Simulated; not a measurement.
# P2S2Zr2, a composed functional: a self-consistent calculation at fixed positions

Program: an electronic-structure code (development build), plane waves with its own PAW datasets. The cell is a known structure type with other elements put in, at an estimated volume. It was generated, and needn't be a real material.

## Input

Lengths are in Å, energies in eV and positions fractional. Keys for the starting density, mixing and convergence are left out.

```yaml
crystal:
  lattice:
    - [3.663676, 0.0, 0.0]
    - [0.0, 3.663676, 0.0]
    - [0.0, 0.0, 7.715092]
  atoms:
    - { symbol: P, position: [0.0, 0.0, 0.0] }
    - { symbol: P, position: [0.5, 0.5, 0.0] }
    - { symbol: S, position: [0.5, 0.0, 0.6334] }
    - { symbol: S, position: [0.0, 0.5, 0.3666] }
    - { symbol: Zr, position: [0.5, 0.0, 0.2888] }
    - { symbol: Zr, position: [0.0, 0.5, 0.7112] }
kpoints:
  mp_grid: { grid: [5, 5, 3], shift: [0.0, 0.0, 0.5] }
magnetization:
  spin_polarized: false
scf:
  occupations: { method: fermi_dirac, width: 0.1043 }
  lower_state_search: "off"
hamiltonian:
  pseudopotentials: { kind: paw }
  xc: { exchange: { slater: 0.26, rpw86: 0.74 }, correlation: lyp }
basis:
  ecutwfc: 420
```

## Result

- Free energy: -11661.2921 eV per cell, -1943.5487 eV per atom (its zero depends on the PAW datasets)
- Energy extrapolated to zero smearing: -11661.2507 eV per cell
- Valence electrons: 46
- k-points at the start of the run: 12
- Spin: not polarised

Electrons near each atom are the smooth valence density's integral over a sphere (radii in Å: P 1.39, S 1.32, Zr 1.40). The spheres may overlap, only waves up to 11 Å⁻¹ are summed, and the values aren't ionic charges.

| Atom | Electrons |
|---|---|
| P 1 | 4.58 |
| P 2 | 4.58 |
| S 3 | 5.58 |
| S 4 | 5.58 |
| Zr 5 | 10.03 |
| Zr 6 | 10.03 |

Long-wave Fourier components of the smooth valence density, as its integral over the cell times exp(-iG·r), in electrons:

| h k l | d, Å | Re | Im |
|---|---|---|---|
| 0 0 1 | 7.715 | -3.57 | 0.00 |
| 0 0 2 | 3.857 | -8.69 | 0.00 |
| 0 1 1 | 3.309 | 0.00 | -8.12 |
| 0 1 -1 | 3.309 | 0.00 | 8.12 |
| 1 0 1 | 3.309 | 0.00 | 8.12 |
| 1 0 -1 | 3.309 | 0.00 | -8.12 |
| 0 1 2 | 2.656 | 0.00 | 0.42 |
| 0 1 -2 | 2.656 | 0.00 | -0.42 |
| 1 0 2 | 2.656 | 0.00 | -0.42 |
| 1 0 -2 | 2.656 | 0.00 | 0.42 |
| 1 1 0 | 2.591 | -11.3 | 0.00 |
| 1 -1 0 | 2.591 | -11.3 | 0.00 |
| 0 0 3 | 2.572 | 11.9 | 0.00 |
| 1 1 1 | 2.456 | 6.69 | 0.00 |

This state isn't known to be the ground state.
